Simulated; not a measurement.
# Br4Rb2I2Pd, PBE: a self-consistent calculation at fixed positions

Program: an electronic-structure code (development build), plane waves with its own PAW datasets. The cell is strained, with displaced atoms. It was generated, and needn't be a real material.

## Input

Lengths are in Å, energies in eV and positions fractional. Keys for the starting density, mixing and convergence are left out.

```yaml
crystal:
  lattice:
    - [-4.083771, 4.08651, 4.391458]
    - [4.085609, -4.078389, 4.385601]
    - [4.094884, 4.089502, -4.383888]
  atoms:
    - { symbol: Br, position: [0.219967, 0.220196, 0.446521] }
    - { symbol: Br, position: [0.205933, 0.833115, 0.034289] }
    - { symbol: Br, position: [0.804072, 0.793285, 0.593199] }
    - { symbol: Br, position: [0.792285, 0.247858, 0.005221] }
    - { symbol: Rb, position: [0.234312, 0.705669, 0.511951] }
    - { symbol: Rb, position: [0.765777, 0.2133, 0.497215] }
    - { symbol: I, position: [0.381986, 0.353939, 0.027212] }
    - { symbol: I, position: [0.666487, 0.692618, 0.01646] }
    - { symbol: Pd, position: [0.99512, 0.026347, 0.983214] }
kpoints:
  mp_grid: { grid: [3, 3, 3], shift: [0.5, 0.0, 0.5] }
magnetization:
  spin_polarized: false
scf:
  occupations: { method: cold, width: 0.0707 }
  lower_state_search: "off"
hamiltonian:
  pseudopotentials: { kind: paw }
  xc: pbe
basis:
  ecutwfc: 420
```

## Result

- Free energy: -39673.4147 eV per cell, -4408.1572 eV per atom (its zero depends on the PAW datasets)
- Energy extrapolated to zero smearing: -39673.4147 eV per cell
- Valence electrons: 98
- k-points at the start of the run: 14
- Spin: not polarised

Electrons near each atom are the smooth valence density's integral over a sphere (radii in Å: Br 1.40, Rb 1.40, I 1.40, Pd 1.40). The spheres may overlap, only waves up to 11 Å⁻¹ are summed, and the values aren't ionic charges.

| Atom | Electrons |
|---|---|
| Br 1 | 6.05 |
| Br 2 | 6.15 |
| Br 3 | 6.22 |
| Br 4 | 6.12 |
| Rb 5 | 7.44 |
| Rb 6 | 7.44 |
| I 7 | 15.04 |
| I 8 | 15.04 |
| Pd 9 | 17.44 |

Long-wave Fourier components of the smooth valence density, as its integral over the cell times exp(-iG·r), in electrons:

| h k l | d, Å | Re | Im |
|---|---|---|---|
| 1 0 0 | 5.988 | 5.15 | 3.03 |
| 0 1 0 | 5.986 | 6.76 | -1.53 |
| 1 0 -1 | 5.983 | 2.44 | -0.29 |
| 0 1 -1 | 5.977 | 7.48 | -3.84 |
| 0 0 1 | 5.791 | 31.5 | -2.03 |
| 1 -1 0 | 5.775 | 32.4 | 3.61 |
| 1 1 -1 | 4.388 | 10.6 | -6.14 |
| 1 -1 -1 | 4.090 | 34.7 | -1.39 |
| 1 -1 1 | 4.088 | 32.8 | -2.36 |
| 1 1 0 | 3.500 | 14.6 | 2.30 |
| 2 0 -1 | 3.496 | 18.2 | -0.30 |
| 1 1 -2 | 3.495 | 11.8 | -2.05 |
| 0 2 -1 | 3.492 | 8.59 | 4.33 |
| 0 1 1 | 3.381 | -0.75 | 2.24 |

This state isn't known to be the ground state.
